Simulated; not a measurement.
# In2Sb4Ta8Br2, PBE: a self-consistent calculation at fixed positions

Program: an electronic-structure code (development build), plane waves with its own PAW datasets. The cell is a known structure type with other elements put in, at an estimated volume. It was generated, and needn't be a real material.

## Input

Lengths are in Å, energies in eV and positions fractional. Keys for the starting density, mixing and convergence are left out.

```yaml
crystal:
  lattice:
    - [0.0, 3.761643, 0.0]
    - [9.762225, -1.880821, 0.0]
    - [-4.469644, 1.880821, -9.895489]
  atoms:
    - { symbol: In, position: [0.33726, 0.11451, 0.43999] }
    - { symbol: In, position: [0.66274, 0.88549, 0.56001] }
    - { symbol: Sb, position: [0.04708, 0.31675, 0.22259] }
    - { symbol: Sb, position: [0.95292, 0.68325, 0.77741] }
    - { symbol: Sb, position: [0.29768, 0.68734, 0.09198] }
    - { symbol: Sb, position: [0.70232, 0.31266, 0.90802] }
    - { symbol: Ta, position: [0.21209, 0.07956, 0.65538] }
    - { symbol: Ta, position: [0.78791, 0.92044, 0.34462] }
    - { symbol: Ta, position: [0.67978, 0.50055, 0.14099] }
    - { symbol: Ta, position: [0.32022, 0.49945, 0.85901] }
    - { symbol: Ta, position: [0.46155, 0.1378, 0.2147] }
    - { symbol: Ta, position: [0.53845, 0.8622, 0.7853] }
    - { symbol: Ta, position: [0.0972, 0.17155, 0.97715] }
    - { symbol: Ta, position: [0.9028, 0.82845, 0.02285] }
    - { symbol: Br, position: [0.89565, 0.3259, 0.5346] }
    - { symbol: Br, position: [0.10435, 0.6741, 0.4654] }
kpoints:
  mp_grid: { grid: [5, 2, 2], shift: [0.5, 0.5, 0.5] }
magnetization:
  spin_polarized: false
scf:
  occupations: { method: cold, width: 0.1411 }
  lower_state_search: "off"
hamiltonian:
  pseudopotentials: { kind: paw }
  xc: pbe
basis:
  ecutwfc: 420
```

## Result

- Free energy: -122136.5549 eV per cell, -7633.5347 eV per atom (its zero depends on the PAW datasets)
- Energy extrapolated to zero smearing: -122136.5463 eV per cell
- Valence electrons: 204
- k-points at the start of the run: 10
- Spin: not polarised

Electrons near each atom are the smooth valence density's integral over a sphere (radii in Å: In 1.40, Sb 1.40, Ta 1.40, Br 1.40). The spheres may overlap, only waves up to 11 Å⁻¹ are summed, and the values aren't ionic charges.

| Atom | Electrons |
|---|---|
| In 1 | 12.18 |
| In 2 | 12.18 |
| Sb 3 | 13.66 |
| Sb 4 | 13.66 |
| Sb 5 | 13.67 |
| Sb 6 | 13.67 |
| Ta 7 | 11.19 |
| Ta 8 | 11.19 |
| Ta 9 | 11.15 |
| Ta 10 | 11.15 |
| Ta 11 | 11.21 |
| Ta 12 | 11.21 |
| Ta 13 | 11.29 |
| Ta 14 | 11.29 |
| Br 15 | 6.09 |
| Br 16 | 6.09 |

Long-wave Fourier components of the smooth valence density, as its integral over the cell times exp(-iG·r), in electrons:

| h k l | d, Å | Re | Im |
|---|---|---|---|
| 0 0 1 | 9.896 | 24.2 | 0.00 |
| 0 1 0 | 8.897 | 14.2 | 0.00 |
| 0 1 -1 | 8.608 | -14.5 | 0.00 |
| 0 1 1 | 5.573 | -48.5 | 0.00 |
| 0 1 -2 | 5.362 | -0.70 | 0.00 |
| 0 0 2 | 4.948 | 1.40 | 0.00 |
| 0 2 -1 | 4.877 | -14.8 | 0.00 |
| 0 2 0 | 4.448 | -18.7 | 0.00 |
| 0 2 -2 | 4.304 | 1.06 | 0.00 |
| 0 1 2 | 3.722 | 14.6 | 0.00 |
| 1 -1 1 | 3.675 | 5.29 | 0.00 |
| 1 0 0 | 3.675 | 5.29 | 0.00 |
| 0 1 -3 | 3.616 | -14.9 | 0.00 |
| 1 0 1 | 3.564 | 2.24 | 0.00 |

This state isn't known to be the ground state.
